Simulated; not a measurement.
# KNaF3, PBE: a self-consistent calculation at fixed positions

Program: an electronic-structure code (development build), plane waves with its own PAW datasets. The cell is a known structure type with other elements put in, then strained and with its atoms displaced. It was generated, and needn't be a real material.

## Input

Lengths are in Å, energies in eV and positions fractional. Keys for the starting density, mixing and convergence are left out.

```yaml
crystal:
  lattice:
    - [4.033874, 0.010188, 0.02453]
    - [0.010188, 4.022307, -0.02661]
    - [0.02453, -0.02661, 4.037198]
  atoms:
    - { symbol: K, position: [0.534378, 0.49037, 0.450973] }
    - { symbol: Na, position: [0.983961, 0.016793, 0.014044] }
    - { symbol: F, position: [0.47418, 0.992494, 0.996969] }
    - { symbol: F, position: [0.979117, 0.489905, 0.953529] }
    - { symbol: F, position: [0.94235, 0.025462, 0.487456] }
kpoints:
  mp_grid: { grid: [5, 5, 5], shift: [0.5, 0.0, 0.0] }
magnetization:
  spin_polarized: false
scf:
  occupations: { method: fermi_dirac }
  lower_state_search: "off"
hamiltonian:
  pseudopotentials: { kind: paw }
  xc: pbe
basis:
  ecutwfc: 420
```

## Result

- Free energy: -5450.5411 eV per cell, -1090.1082 eV per atom (its zero depends on the PAW datasets)
- Energy extrapolated to zero smearing: -5450.4221 eV per cell
- Valence electrons: 39
- k-points at the start of the run: 63
- Spin: not polarised

Electrons near each atom are the smooth valence density's integral over a sphere (radii in Å: K 1.40, Na 1.40, F 0.96). The spheres may overlap, only waves up to 11 Å⁻¹ are summed, and the values aren't ionic charges.

| Atom | Electrons |
|---|---|
| K 1 | 7.87 |
| Na 2 | 9.47 |
| F 3 | 6.61 |
| F 4 | 6.61 |
| F 5 | 6.62 |

Long-wave Fourier components of the smooth valence density, as its integral over the cell times exp(-iG·r), in electrons:

| h k l | d, Å | Re | Im |
|---|---|---|---|
| 0 0 1 | 4.037 | 7.34 | -1.14 |
| 1 0 0 | 4.034 | 7.05 | 4.11 |
| 0 1 0 | 4.022 | 7.22 | -2.24 |
| 1 0 1 | 2.871 | 6.20 | -0.52 |
| 0 1 -1 | 2.868 | 6.24 | 1.33 |
| 1 1 0 | 2.856 | 6.13 | -1.85 |
| 1 -1 0 | 2.841 | 5.06 | 1.72 |
| 1 0 -1 | 2.836 | 5.47 | -4.28 |
| 0 1 1 | 2.830 | 5.91 | -0.60 |
| 1 -1 1 | 2.343 | -10.7 | -4.30 |
| 1 1 -1 | 2.332 | -11.2 | 1.20 |
| 1 1 1 | 2.330 | -10.9 | -5.61 |
| 1 -1 -1 | 2.304 | -10.6 | 2.38 |
| 0 0 2 | 2.018 | 19.0 | 3.78 |

This state isn't known to be the ground state.
